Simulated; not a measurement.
# GeScMn2, r2SCAN: a self-consistent calculation at fixed positions

Program: an electronic-structure code (development build), plane waves with its own PAW datasets. The system is an isolated atom, molecule or cluster in a periodic box.

## Input

Lengths are in Å, energies in eV and positions fractional. Keys for the starting density, mixing and convergence are left out.

```yaml
crystal:
  lattice:
    - [13.2459, 0.0, 0.0]
    - [0.0, 13.066113, 0.0]
    - [0.0, 0.0, 13.876991]
  atoms:
    - { symbol: Ge, position: [0.5379876, 0.408758135, 0.46669554] }
    - { symbol: Sc, position: [0.596789965, 0.591241865, 0.38487304] }
    - { symbol: Mn, position: [0.403210035, 0.552911664, 0.532498947], spin: 4.5 }
    - { symbol: Mn, position: [0.578605296, 0.539703711, 0.61512696], spin: 4.5 }
kpoints:
  mp_grid: { grid: [1, 1, 1], shift: [0.0, 0.0, 0.0] }
magnetization:
  spin_polarized: true
scf:
  occupations: { method: fermi_dirac, width: 0.0188 }
hamiltonian:
  pseudopotentials: { kind: paw }
  xc: r2scan
total_charge: 1
basis:
  ecutwfc: 500
```

## Result

- Free energy: -14239.6647 eV per cell, -3559.9162 eV per atom (its zero depends on the PAW datasets)
- Energy extrapolated to zero smearing: -14239.6647 eV per cell
- Valence electrons: 54
- k-points at the start of the run: 1
- Spin: collinear
- Total spin moment of the cell: about 8.0 μB

Electrons near each atom are the smooth valence density's integral over a sphere (radii in Å: Ge 1.40, Sc 1.40, Mn 1.40). The spheres may overlap, only waves up to 11 Å⁻¹ are summed, and the values aren't ionic charges. The spin moments are the program's own, from other spheres that don't overlap.

| Atom | Electrons | Spin moment, μB |
|---|---|---|
| Ge 1 | 12.63 | -0.28 |
| Sc 2 | 9.28 | -0.70 |
| Mn 3 | 13.75 | 4.29 |
| Mn 4 | 13.76 | 4.27 |

Long-wave Fourier components of the smooth valence density, as its integral over the cell times exp(-iG·r), in electrons:

| h k l | d, Å | Re | Im |
|---|---|---|---|
| 0 0 1 | 13.877 | -46.2 | 2.98 |
| 1 0 0 | 13.246 | -46.3 | 7.58 |
| 0 1 0 | 13.066 | -47.7 | 6.16 |
| 1 0 1 | 9.582 | 41.3 | -7.10 |
| 1 0 -1 | 9.582 | 38.3 | -1.93 |
| 0 1 1 | 9.513 | 39.4 | -7.92 |
| 0 1 -1 | 9.513 | 42.1 | -0.06 |
| 1 1 0 | 9.302 | 40.6 | -10.3 |
| 1 -1 0 | 9.302 | 41.1 | -2.11 |
| 1 1 1 | 7.727 | -35.1 | 10.3 |
| 1 1 -1 | 7.727 | -36.4 | 1.54 |
| 1 -1 1 | 7.727 | -36.6 | 3.58 |
| 1 -1 -1 | 7.727 | -32.0 | -1.26 |
| 0 0 2 | 6.939 | 27.6 | -4.51 |

This state isn't known to be the ground state.
